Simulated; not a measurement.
# IrLa2In8, a composed functional: a self-consistent calculation at fixed positions

Program: an electronic-structure code (development build), plane waves with its own PAW datasets. The cell matches entry 4000240 of the Crystallography Open Database, at 1.006 times its volume per atom.

## Input

Lengths are in Å, energies in eV and positions fractional. Keys for the starting density, mixing and convergence are left out.

```yaml
crystal:
  lattice:
    - [4.7158869, 0.0, 0.0]
    - [0.0, 4.7158869, 0.0]
    - [0.0, 0.0, 12.33786645]
  atoms:
    - { symbol: Ir, position: [0.0, 0.0, 0.5] }
    - { symbol: La, position: [0.0, 0.0, 0.80526] }
    - { symbol: La, position: [0.0, 0.0, 0.19474] }
    - { symbol: In, position: [0.5, 0.0, 0.0] }
    - { symbol: In, position: [0.0, 0.5, 0.0] }
    - { symbol: In, position: [0.0, 0.5, 0.61836] }
    - { symbol: In, position: [0.5, 0.0, 0.61836] }
    - { symbol: In, position: [0.0, 0.5, 0.38164] }
    - { symbol: In, position: [0.5, 0.0, 0.38164] }
    - { symbol: In, position: [0.5, 0.5, 0.80366] }
    - { symbol: In, position: [0.5, 0.5, 0.19634] }
kpoints:
  mp_grid: { grid: [4, 4, 2], shift: [0.0, 0.0, 0.5] }
magnetization:
  spin_polarized: false
scf:
  occupations: { method: fermi_dirac, width: 0.1199 }
  lower_state_search: "off"
hamiltonian:
  pseudopotentials: { kind: paw }
  xc: { exchange: pbe, correlation: lyp }
basis:
  ecutwfc: 420
```

## Result

- Free energy: -69169.0500 eV per cell, -6288.0955 eV per atom (its zero depends on the PAW datasets)
- Energy extrapolated to zero smearing: -69168.9284 eV per cell
- Valence electrons: 143
- k-points at the start of the run: 6
- Spin: not polarised

Electrons near each atom are the smooth valence density's integral over a sphere (radii in Å: Ir 1.40, La 1.40, In 1.40). The spheres may overlap, only waves up to 11 Å⁻¹ are summed, and the values aren't ionic charges.

| Atom | Electrons |
|---|---|
| Ir 1 | 16.01 |
| La 2 | 8.30 |
| La 3 | 8.30 |
| In 4 | 11.50 |
| In 5 | 11.50 |
| In 6 | 11.57 |
| In 7 | 11.57 |
| In 8 | 11.57 |
| In 9 | 11.57 |
| In 10 | 11.52 |
| In 11 | 11.52 |

Long-wave Fourier components of the smooth valence density, as its integral over the cell times exp(-iG·r), in electrons:

| h k l | d, Å | Re | Im |
|---|---|---|---|
| 0 0 1 | 12.338 | -13.0 | 0.00 |
| 0 0 2 | 6.169 | 10.6 | 0.00 |
| 0 1 0 | 4.716 | 7.40 | 0.00 |
| 1 0 0 | 4.716 | 7.40 | 0.00 |
| 0 1 1 | 4.405 | -15.3 | 0.00 |
| 0 1 -1 | 4.405 | -15.3 | 0.00 |
| 1 0 1 | 4.405 | -15.3 | 0.00 |
| 1 0 -1 | 4.405 | -15.3 | 0.00 |
| 0 0 3 | 4.113 | 2.76 | 0.00 |
| 0 1 2 | 3.747 | 17.6 | 0.00 |
| 0 1 -2 | 3.747 | 17.6 | 0.00 |
| 1 0 2 | 3.747 | 17.6 | 0.00 |
| 1 0 -2 | 3.747 | 17.6 | 0.00 |
| 1 1 0 | 3.335 | -12.7 | 0.00 |

This state isn't known to be the ground state.
